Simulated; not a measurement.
# CoO3Sr, PBE +U: a self-consistent calculation at fixed positions

Program: an electronic-structure code (development build), plane waves with its own PAW datasets. The cell is a known structure type with other elements put in, at an estimated volume. It was generated, and needn't be a real material.

## Input

Lengths are in Å, energies in eV and positions fractional. Keys for the starting density, mixing and convergence are left out.

```yaml
crystal:
  lattice:
    - [3.75964591, 0.0, 0.0]
    - [0.0, 3.75964591, 0.0]
    - [0.0, 0.0, 3.75964591]
  atoms:
    - { symbol: Co, position: [0.0, 0.0, 0.0], spin: 5.0 }
    - { symbol: O, position: [0.5, 0.0, 0.0] }
    - { symbol: O, position: [0.0, 0.5, 0.0] }
    - { symbol: O, position: [0.0, 0.0, 0.5] }
    - { symbol: Sr, position: [0.5, 0.5, 0.5] }
kpoints:
  mp_grid: { grid: [5, 5, 5], shift: [0.0, 0.0, 0.0] }
magnetization:
  spin_polarized: true
scf:
  occupations: { method: fermi_dirac }
hamiltonian:
  pseudopotentials: { kind: paw }
  xc: pbe
  hubbard:
    projectors: all-electron-ortho-atomic
    sites: [{ species: Co, l: d, u_eff: 5.35 }]
basis:
  ecutwfc: 420
```

## Result

- Free energy: -10370.2643 eV per cell, -2074.0529 eV per atom (its zero depends on the PAW datasets)
- Energy extrapolated to zero smearing: -10370.2179 eV per cell
- Valence electrons: 45
- k-points at the start of the run: 63 (the crystal's symmetry wasn't imposed)
- Spin: collinear
- Total spin moment of the cell: about 1.2 μB

Electrons near each atom are the smooth valence density's integral over a sphere (radii in Å: Co 1.39, O 0.95, Sr 1.40). The spheres may overlap, only waves up to 11 Å⁻¹ are summed, and the values aren't ionic charges. The spin moments are the program's own, from other spheres that don't overlap.

| Atom | Electrons | Spin moment, μB |
|---|---|---|
| Co 1 | 18.05 | 1.79 |
| O 2 | 5.68 | -0.23 |
| O 3 | 5.68 | -0.23 |
| O 4 | 5.68 | -0.23 |
| Sr 5 | 8.14 | 0.01 |

Eigenvalues of the Hubbard occupation matrices (spin up; spin down):

- Co 1 3d: 0.77 0.77 0.99 0.99 1.00; 0.13 0.25 0.25 0.99 0.99

Long-wave Fourier components of the smooth valence density, as its integral over the cell times exp(-iG·r), in electrons:

| h k l | d, Å | Re | Im |
|---|---|---|---|
| 0 0 1 | 3.760 | 12.7 | 0.00 |
| 0 1 0 | 3.760 | 12.7 | 0.00 |
| 1 0 0 | 3.760 | 12.7 | 0.00 |
| 0 1 1 | 2.659 | 11.5 | 0.00 |
| 0 1 -1 | 2.659 | 11.4 | 0.00 |
| 1 0 1 | 2.659 | 11.5 | 0.00 |
| 1 0 -1 | 2.659 | 11.4 | 0.00 |
| 1 1 0 | 2.659 | 11.5 | 0.00 |
| 1 -1 0 | 2.659 | 11.4 | 0.00 |
| 1 1 1 | 2.171 | -2.63 | 0.00 |
| 1 1 -1 | 2.171 | -2.69 | 0.00 |
| 1 -1 1 | 2.171 | -2.69 | 0.00 |
| 1 -1 -1 | 2.171 | -2.69 | 0.00 |
| 0 0 2 | 1.880 | 19.2 | 0.00 |

This state isn't known to be the ground state.
